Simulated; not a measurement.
# I2Cd4As6Zn, a composed functional: a self-consistent calculation at fixed positions

Program: an electronic-structure code (development build), plane waves with its own PAW datasets. The cell is a crystal's, with a point defect. It was generated, and needn't be a real material.

## Input

Lengths are in Å, energies in eV and positions fractional. Keys for the starting density, mixing and convergence are left out.

```yaml
crystal:
  lattice:
    - [4.209916, 4.671355, -0.076462]
    - [4.187852, -4.651954, 0.153634]
    - [1.391448, 0.190811, -7.858808]
  atoms:
    - { symbol: I, position: [0.63204, 0.871213, 0.972039] }
    - { symbol: I, position: [0.86365, 0.612946, 0.469405] }
    - { symbol: Cd, position: [0.146299, 0.849918, 0.999235] }
    - { symbol: Cd, position: [0.86854, 0.142382, 0.505012] }
    - { symbol: Cd, position: [0.642863, 0.335363, 0.926516] }
    - { symbol: Cd, position: [0.333352, 0.630675, 0.423665] }
    - { symbol: As, position: [0.16882, 0.077395, 0.67785] }
    - { symbol: As, position: [0.074801, 0.163566, 0.188873] }
    - { symbol: As, position: [0.03242, 0.439253, 0.955688] }
    - { symbol: As, position: [0.450529, 0.029711, 0.45536] }
    - { symbol: As, position: [0.402939, 0.336353, 0.254057] }
    - { symbol: As, position: [0.337575, 0.408409, 0.732178] }
    - { symbol: Zn, position: [0.593514, 0.708445, 0.690923] }
kpoints:
  mp_grid: { grid: [3, 3, 3], shift: [0.0, 0.0, 0.0] }
magnetization:
  spin_polarized: false
scf:
  occupations: { method: fermi_dirac }
  lower_state_search: "off"
hamiltonian:
  pseudopotentials: { kind: paw }
  xc: { exchange: r2scan, correlation: pbesol }
basis:
  ecutwfc: 500
```

## Result

- Free energy: -80735.3418 eV per cell, -6210.4109 eV per atom (its zero depends on the PAW datasets)
- Energy extrapolated to zero smearing: -80735.2762 eV per cell
- Valence electrons: 216
- k-points at the start of the run: 14
- Spin: not polarised

Electrons near each atom are the smooth valence density's integral over a sphere (radii in Å: I 1.40, Cd 1.40, As 1.40, Zn 1.40). The spheres may overlap, only waves up to 11 Å⁻¹ are summed, and the values aren't ionic charges.

| Atom | Electrons |
|---|---|
| I 1 | 15.19 |
| I 2 | 15.23 |
| Cd 3 | 18.72 |
| Cd 4 | 18.80 |
| Cd 5 | 18.78 |
| Cd 6 | 18.89 |
| As 7 | 14.29 |
| As 8 | 14.19 |
| As 9 | 14.17 |
| As 10 | 14.21 |
| As 11 | 14.29 |
| As 12 | 14.38 |
| Zn 13 | 11.54 |

Long-wave Fourier components of the smooth valence density, as its integral over the cell times exp(-iG·r), in electrons:

| h k l | d, Å | Re | Im |
|---|---|---|---|
| 0 0 1 | 7.864 | -6.67 | 10.1 |
| 0 1 0 | 6.201 | -2.06 | -15.1 |
| 1 0 0 | 6.178 | -5.58 | -18.4 |
| 1 0 1 | 5.273 | -2.25 | -4.05 |
| 0 1 1 | 5.101 | -7.01 | -6.14 |
| 0 1 -1 | 4.666 | 2.58 | 1.21 |
| 1 -1 0 | 4.657 | 12.7 | 8.60 |
| 1 0 -1 | 4.528 | 18.1 | 7.80 |
| 1 1 0 | 4.141 | 11.5 | -9.35 |
| 1 -1 1 | 4.096 | -5.36 | -12.9 |
| 1 1 1 | 3.943 | 10.4 | 1.88 |
| 0 0 2 | 3.932 | 46.5 | 19.8 |
| 1 -1 -1 | 3.925 | -7.23 | -24.7 |
| 1 0 2 | 3.579 | 8.48 | 12.6 |

This state isn't known to be the ground state.
